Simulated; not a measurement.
# Br10Tl2Sn4Pt4Hg2Se6, a composed functional: a self-consistent calculation at fixed positions

Program: an electronic-structure code (development build), plane waves with its own PAW datasets. The cell is a stack of two films. It was generated, and needn't be a real material.

## Input

Lengths are in Å, energies in eV and positions fractional. Keys for the starting density, mixing and convergence are left out.

```yaml
crystal:
  lattice:
    - [7.929685, -0.031259, 0.013693]
    - [-0.031259, 7.891132, -0.004803]
    - [0.024221, -0.008497, 13.949973]
  atoms:
    - { symbol: Br, position: [0.126361, 0.328745, 0.07802] }
    - { symbol: Br, position: [0.625404, 0.829504, 0.076009] }
    - { symbol: Tl, position: [0.628007, 0.830408, 0.380184] }
    - { symbol: Tl, position: [0.127642, 0.32105, 0.381718] }
    - { symbol: Sn, position: [0.441617, 0.150722, 0.077412] }
    - { symbol: Sn, position: [0.943055, 0.002662, 0.078068] }
    - { symbol: Sn, position: [0.805276, 0.504275, 0.07525] }
    - { symbol: Sn, position: [0.312777, 0.648561, 0.079874] }
    - { symbol: Br, position: [0.784243, 0.491758, 0.52809] }
    - { symbol: Br, position: [0.27961, 0.662472, 0.530759] }
    - { symbol: Br, position: [0.470953, 0.169684, 0.529069] }
    - { symbol: Br, position: [0.962809, 0.987454, 0.526062] }
    - { symbol: Br, position: [0.464959, 0.479502, 0.233869] }
    - { symbol: Br, position: [0.970256, 0.667644, 0.229842] }
    - { symbol: Br, position: [0.787521, 0.160379, 0.234962] }
    - { symbol: Br, position: [0.282939, 0.982429, 0.23552] }
    - { symbol: Pt, position: [0.557044, 0.879151, 0.810825] }
    - { symbol: Pt, position: [0.061486, 0.877767, 0.809882] }
    - { symbol: Pt, position: [0.562131, 0.385836, 0.814021] }
    - { symbol: Pt, position: [0.061041, 0.376854, 0.812606] }
    - { symbol: Hg, position: [0.891421, 0.544245, 0.931657] }
    - { symbol: Hg, position: [0.230277, 0.215299, 0.691558] }
    - { symbol: Se, position: [0.373351, 0.055022, 0.900872] }
    - { symbol: Se, position: [0.376034, 0.515446, 0.898822] }
    - { symbol: Se, position: [0.919276, 0.052159, 0.901693] }
    - { symbol: Se, position: [0.736475, 0.693891, 0.731568] }
    - { symbol: Se, position: [0.201469, 0.699325, 0.727502] }
    - { symbol: Se, position: [0.739964, 0.2446, 0.729248] }
kpoints:
  mp_grid: { grid: [3, 3, 2], shift: [0.0, 0.5, 0.5] }
magnetization:
  spin_polarized: false
scf:
  occupations: { method: fermi_dirac, width: 0.0376 }
  lower_state_search: "off"
hamiltonian:
  pseudopotentials: { kind: paw }
  xc:
    exchange: { pbe: { weight: 1.0, kappa: 1.096, mu: 0.1362 } }
    correlation: lda
basis:
  ecutwfc: 420
```

## Result

- Free energy: -184891.3717 eV per cell, -6603.2633 eV per atom (its zero depends on the PAW datasets)
- Energy extrapolated to zero smearing: -184891.3391 eV per cell
- Valence electrons: 360
- k-points at the start of the run: 9
- Spin: not polarised

Electrons near each atom are the smooth valence density's integral over a sphere (radii in Å: Br 1.40, Tl 1.40, Sn 1.40, Pt 1.40, Hg 1.40, Se 1.40). The spheres may overlap, only waves up to 11 Å⁻¹ are summed, and the values aren't ionic charges.

| Atom | Electrons |
|---|---|
| Br 1 | 6.16 |
| Br 2 | 6.15 |
| Tl 3 | 11.09 |
| Tl 4 | 11.09 |
| Sn 5 | 12.07 |
| Sn 6 | 12.13 |
| Sn 7 | 12.59 |
| Sn 8 | 12.03 |
| Br 9 | 5.92 |
| Br 10 | 5.93 |
| Br 11 | 5.94 |
| Br 12 | 5.95 |
| Br 13 | 6.04 |
| Br 14 | 6.03 |
| Br 15 | 6.04 |
| Br 16 | 6.04 |
| Pt 17 | 16.90 |
| Pt 18 | 17.30 |
| Pt 19 | 17.33 |
| Pt 20 | 16.87 |
| Hg 21 | 19.03 |
| Hg 22 | 18.48 |
| Se 23 | 15.07 |
| Se 24 | 15.33 |
| Se 25 | 15.35 |
| Se 26 | 14.82 |
| Se 27 | 15.13 |
| Se 28 | 15.06 |

Long-wave Fourier components of the smooth valence density, as its integral over the cell times exp(-iG·r), in electrons:

| h k l | d, Å | Re | Im |
|---|---|---|---|
| 0 0 1 | 13.950 | 86.5 | 94.7 |
| 1 0 0 | 7.929 | 10.6 | -5.23 |
| 0 1 0 | 7.891 | -9.56 | -7.94 |
| 0 0 2 | 6.975 | -41.5 | 36.6 |
| 1 0 1 | 6.904 | 9.36 | 9.39 |
| 1 0 -1 | 6.883 | -0.37 | -1.23 |
| 0 1 -1 | 6.872 | -11.8 | 8.85 |
| 0 1 1 | 6.865 | -0.63 | -3.63 |
| 1 -1 0 | 5.615 | 10.0 | -0.84 |
| 1 1 0 | 5.571 | -16.7 | -6.86 |
| 1 0 2 | 5.246 | -1.31 | 3.39 |
| 0 1 -2 | 5.229 | 1.67 | 0.45 |
| 1 0 -2 | 5.228 | 6.89 | 2.17 |
| 0 1 2 | 5.223 | -4.51 | -1.02 |

This state isn't known to be the ground state.
